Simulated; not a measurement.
# B2Os3Lu, PBE0: a self-consistent calculation at fixed positions

Program: an electronic-structure code (development build), plane waves with its own PAW datasets. The cell is strained, with displaced atoms. It was generated, and needn't be a real material.

## Input

Lengths are in Å, energies in eV and positions fractional. Keys for the starting density, mixing and convergence are left out.

```yaml
crystal:
  lattice:
    - [5.333213, 0.007796, -0.03627]
    - [-2.659855, 4.583763, 0.059944]
    - [-0.020372, 0.027116, 2.953364]
  atoms:
    - { symbol: B, position: [0.326099, 0.658661, 0.97512] }
    - { symbol: B, position: [0.724199, 0.384182, 0.043349] }
    - { symbol: Os, position: [0.524213, 0.001365, 0.569705], spin: 2.0 }
    - { symbol: Os, position: [0.498774, 0.52083, 0.512054], spin: -2.0 }
    - { symbol: Os, position: [0.011941, 0.463417, 0.46317], spin: 2.0 }
    - { symbol: Lu, position: [0.039938, 0.965646, 0.94356] }
kpoints:
  mp_grid: { grid: [2, 2, 4], shift: [0, 0, 0] }
magnetization:
  spin_polarized: true
scf:
  occupations: { method: fermi_dirac }
hamiltonian:
  pseudopotentials: { kind: paw }
  xc: pbe0
basis:
  ecutwfc: 420
```

## Result

The hybrid ran on the mesh above. Its free energy and density were then corrected to a 4×4×6 mesh, by adding the change that a PBE run showed between the two meshes.

- Free energy: -49191.5353 eV per cell, -8198.5892 eV per atom (its zero depends on the PAW datasets)
- Valence electrons: 79
- k-points at the start of the run: 12
- Spin: collinear
- Total spin moment of the cell: about 0.4 μB

Electrons near each atom are the smooth valence density's integral over a sphere (radii in Å: B 1.15, Os 1.40, Lu 1.40). The spheres may overlap, only waves up to 11 Å⁻¹ are summed, and the values aren't ionic charges. The spin moments are the program's own, from other spheres that don't overlap.

| Atom | Electrons | Spin moment, μB |
|---|---|---|
| B 1 | 3.97 | 0.00 |
| B 2 | 3.67 | 0.00 |
| Os 3 | 15.51 | 0.12 |
| Os 4 | 15.62 | 0.02 |
| Os 5 | 15.89 | 0.07 |
| Lu 6 | 23.15 | 0.00 |

Long-wave Fourier components of the smooth valence density, as its integral over the cell times exp(-iG·r), in electrons:

| h k l | d, Å | Re | Im |
|---|---|---|---|
| 1 0 0 | 4.617 | 6.49 | -4.16 |
| 1 -1 0 | 4.604 | 4.52 | -2.11 |
| 0 1 0 | 4.587 | 5.61 | 3.56 |
| 0 0 1 | 2.953 | -7.03 | 8.22 |
| 2 -1 0 | 2.666 | 6.32 | -11.5 |
| 1 1 0 | 2.656 | 9.93 | -2.13 |
| 1 -2 0 | 2.649 | 5.78 | -14.9 |
| 1 -1 -1 | 2.510 | 16.0 | -14.5 |
| 0 1 1 | 2.504 | 18.3 | 13.6 |
| 1 0 -1 | 2.490 | 18.6 | -3.63 |
| 1 0 1 | 2.485 | 21.0 | -4.14 |
| 0 1 -1 | 2.462 | 21.9 | -5.47 |
| 1 -1 1 | 2.462 | 19.6 | -6.44 |
| 2 0 0 | 2.308 | 30.3 | -9.11 |

This state isn't known to be the ground state.
